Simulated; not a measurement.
# HoN, r2SCAN with spin-orbit coupling: a self-consistent calculation at fixed positions

Program: an electronic-structure code (development build), plane waves with its own PAW datasets. The cell is a known structure type with other elements put in, at an estimated volume. It was generated, and needn't be a real material.

## Input

Lengths are in Å, energies in eV and positions fractional. Keys for the starting density, mixing and convergence are left out.

```yaml
crystal:
  lattice:
    - [0.0, 2.428833, 2.428833]
    - [2.428833, 0.0, 2.428833]
    - [2.428833, 2.428833, 0.0]
  atoms:
    - { symbol: Ho, position: [0.0, 0.0, 0.0], spin: 4, spin_axis: [0.0, 0.70711, 0.70711] }
    - { symbol: "N", position: [0.5, 0.5, 0.5] }
kpoints:
  mp_grid: { grid: [6, 6, 6], shift: [0.0, 0.0, 0.0] }
magnetization:
  noncollinear: true
  spin_orbit: true
scf:
  occupations: { method: fermi_dirac }
hamiltonian:
  pseudopotentials: { kind: paw_fr }
  xc: r2scan
basis:
  ecutwfc: 500
```

## Result

- Free energy: -11699.5426 eV per cell, -5849.7713 eV per atom (its zero depends on the PAW datasets)
- Energy extrapolated to zero smearing: -11699.5410 eV per cell
- Valence electrons: 26
- k-points at the start of the run: 46
- Spin: spinor wavefunctions
- Total spin moment of the cell: about (0.0, 2.8, 2.8) μB

Electrons near each atom are the smooth valence density's integral over a sphere (radii in Å: Ho 1.40, N 1.02). The spheres may overlap, only waves up to 11 Å⁻¹ are summed, and the values aren't ionic charges. The spin moments are the program's own, under a smooth weight round each atom that overlaps its neighbours', so an atom can show some of a neighbour's spin and they needn't add up to the total.

| Atom | Electrons | Spin moment (x, y, z), μB |
|---|---|---|
| Ho 1 | 18.96 | 0.00, 2.69, 2.69 |
| N 2 | 4.88 | 0.00, 0.04, 0.04 |

Long-wave Fourier components of the smooth valence density, as its integral over the cell times exp(-iG·r), in electrons:

| h k l | d, Å | Re | Im |
|---|---|---|---|
| 0 1 0 | 2.805 | 9.48 | 0.00 |
| 1 0 0 | 2.805 | 9.48 | 0.00 |
| 1 1 1 | 2.805 | 9.48 | 0.00 |
| 0 0 1 | 2.805 | 9.48 | 0.00 |
| 0 1 1 | 2.429 | 14.2 | 0.00 |
| 1 0 1 | 2.429 | 14.2 | 0.00 |
| 1 1 0 | 2.429 | 14.2 | 0.00 |
| 1 2 1 | 1.717 | 8.92 | 0.00 |
| 2 1 1 | 1.717 | 8.92 | 0.00 |
| 0 1 -1 | 1.717 | 8.92 | 0.00 |
| 1 0 -1 | 1.717 | 8.92 | 0.00 |
| 1 1 2 | 1.717 | 8.92 | 0.00 |
| 1 -1 0 | 1.717 | 8.92 | 0.00 |
| 0 1 2 | 1.465 | 4.76 | 0.00 |

A later search on this cell and these settings reached a state 1.1 meV per atom lower, so the state above isn't the ground state. An open f shell has many self-consistent states, and a run often ends in a higher one.
